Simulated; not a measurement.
# Y2Al4Ge4, PBE: a self-consistent calculation at fixed positions

Program: an electronic-structure code (development build), plane waves with its own PAW datasets. The cell is a crystal's, with a point defect. It was generated, and needn't be a real material.

## Input

Lengths are in Å, energies in eV and positions fractional. Keys for the starting density, mixing and convergence are left out.

```yaml
crystal:
  lattice:
    - [6.461999, 3.861458, 0.261918]
    - [-1.974799, 3.551073, -0.003324]
    - [4.429678, 0.27106, 7.139814]
  atoms:
    - { symbol: "Y", position: [0.004141, 0.984201, 0.995504] }
    - { symbol: "Y", position: [0.501155, 0.51016, 0.999566] }
    - { symbol: Al, position: [0.040418, 0.631103, 0.261387] }
    - { symbol: Ge, position: [0.542921, 0.127813, 0.25527] }
    - { symbol: Ge, position: [0.459896, 0.871441, 0.743285] }
    - { symbol: Ge, position: [0.956432, 0.374815, 0.753388] }
    - { symbol: Al, position: [0.336519, 0.327119, 0.641671] }
    - { symbol: Ge, position: [0.839929, 0.823245, 0.640854] }
    - { symbol: Al, position: [0.159533, 0.17667, 0.351745] }
    - { symbol: Al, position: [0.653143, 0.696977, 0.365555] }
kpoints:
  mp_grid: { grid: [3, 5, 3], shift: [0.5, 0.0, 0.0] }
magnetization:
  spin_polarized: false
scf:
  occupations: { method: fermi_dirac }
  lower_state_search: "off"
hamiltonian:
  pseudopotentials: { kind: paw }
  xc: pbe
basis:
  ecutwfc: 420
```

## Result

- Free energy: -27029.7169 eV per cell, -2702.9717 eV per atom (its zero depends on the PAW datasets)
- Energy extrapolated to zero smearing: -27029.6524 eV per cell
- Valence electrons: 90
- k-points at the start of the run: 23
- Spin: not polarised

Electrons near each atom are the smooth valence density's integral over a sphere (radii in Å: Y 1.40, Al 1.40, Ge 1.40). The spheres may overlap, only waves up to 11 Å⁻¹ are summed, and the values aren't ionic charges.

| Atom | Electrons |
|---|---|
| Y 1 | 8.85 |
| Y 2 | 8.85 |
| Al 3 | 2.35 |
| Ge 4 | 13.18 |
| Ge 5 | 13.19 |
| Ge 6 | 13.15 |
| Al 7 | 2.11 |
| Ge 8 | 12.96 |
| Al 9 | 2.13 |
| Al 10 | 2.13 |

Long-wave Fourier components of the smooth valence density, as its integral over the cell times exp(-iG·r), in electrons:

| h k l | d, Å | Re | Im |
|---|---|---|---|
| 0 0 1 | 6.995 | 5.35 | 19.1 |
| 1 0 1 | 6.817 | -6.92 | 8.99 |
| 1 0 0 | 6.434 | -4.59 | 11.8 |
| 1 0 2 | 4.090 | 16.2 | -8.58 |
| 0 1 -1 | 3.904 | 10.6 | -1.30 |
| 0 1 0 | 3.897 | 11.2 | 3.13 |
| 1 0 -1 | 3.844 | 1.73 | -19.0 |
| 2 0 1 | 3.755 | -10.6 | -0.47 |
| 1 1 0 | 3.620 | -10.4 | -0.03 |
| 1 -1 1 | 3.527 | -10.8 | -0.48 |
| 0 0 2 | 3.497 | -22.9 | -8.63 |
| 2 0 2 | 3.408 | -2.77 | -1.98 |
| 1 1 1 | 3.256 | 34.9 | -13.6 |
| 2 0 0 | 3.217 | 32.7 | 12.7 |

This state isn't known to be the ground state.
